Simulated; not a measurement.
# I6PdRb2, PBE: a self-consistent calculation at fixed positions

Program: an electronic-structure code (development build), plane waves with its own PAW datasets. The cell matches entry 1526585 of the Crystallography Open Database, at 1.008 times its volume per atom.

## Input

Lengths are in Å, energies in eV and positions fractional. Keys for the starting density, mixing and convergence are left out.

```yaml
crystal:
  lattice:
    - [0.0, 5.60646, 5.60646]
    - [5.60646, 0.0, 5.60646]
    - [5.60646, 5.60646, 0.0]
  atoms:
    - { symbol: I, position: [0.762, 0.238, 0.238] }
    - { symbol: I, position: [0.238, 0.762, 0.238] }
    - { symbol: I, position: [0.238, 0.762, 0.762] }
    - { symbol: I, position: [0.762, 0.238, 0.762] }
    - { symbol: I, position: [0.238, 0.238, 0.762] }
    - { symbol: I, position: [0.762, 0.762, 0.238] }
    - { symbol: Pd, position: [0.0, 0.0, 0.0] }
    - { symbol: Rb, position: [0.25, 0.25, 0.25] }
    - { symbol: Rb, position: [0.75, 0.75, 0.75] }
kpoints:
  mp_grid: { grid: [3, 3, 3], shift: [0.0, 0.0, 0.0] }
magnetization:
  spin_polarized: false
scf:
  occupations: { method: fermi_dirac }
  lower_state_search: "off"
hamiltonian:
  pseudopotentials: { kind: paw }
  xc: pbe
basis:
  ecutwfc: 420
```

## Result

- Free energy: -58591.7359 eV per cell, -6510.1929 eV per atom (its zero depends on the PAW datasets)
- Energy extrapolated to zero smearing: -58591.6970 eV per cell
- Valence electrons: 138
- k-points at the start of the run: 4
- Spin: not polarised

Electrons near each atom are the smooth valence density's integral over a sphere (radii in Å: I 1.40, Pd 1.40, Rb 1.40). The spheres may overlap, only waves up to 11 Å⁻¹ are summed, and the values aren't ionic charges.

| Atom | Electrons |
|---|---|
| I 1 | 15.09 |
| I 2 | 15.09 |
| I 3 | 15.09 |
| I 4 | 15.09 |
| I 5 | 15.09 |
| I 6 | 15.09 |
| Pd 7 | 17.34 |
| Rb 8 | 7.44 |
| Rb 9 | 7.44 |

Long-wave Fourier components of the smooth valence density, as its integral over the cell times exp(-iG·r), in electrons:

| h k l | d, Å | Re | Im |
|---|---|---|---|
| 0 0 1 | 6.474 | 23.0 | 0.00 |
| 0 1 0 | 6.474 | 23.0 | 0.00 |
| 1 0 0 | 6.474 | 23.0 | 0.00 |
| 1 1 1 | 6.474 | 23.0 | 0.00 |
| 0 1 1 | 5.606 | 30.9 | 0.00 |
| 1 0 1 | 5.606 | 30.9 | 0.00 |
| 1 1 0 | 5.606 | 30.9 | 0.00 |
| 0 1 -1 | 3.964 | 0.41 | 0.00 |
| 1 0 -1 | 3.964 | 0.41 | 0.00 |
| 1 1 2 | 3.964 | 0.41 | 0.00 |
| 1 2 1 | 3.964 | 0.41 | 0.00 |
| 1 -1 0 | 3.964 | 0.41 | 0.00 |
| 2 1 1 | 3.964 | 0.41 | 0.00 |
| 0 1 2 | 3.381 | 11.0 | 0.00 |

This state isn't known to be the ground state.
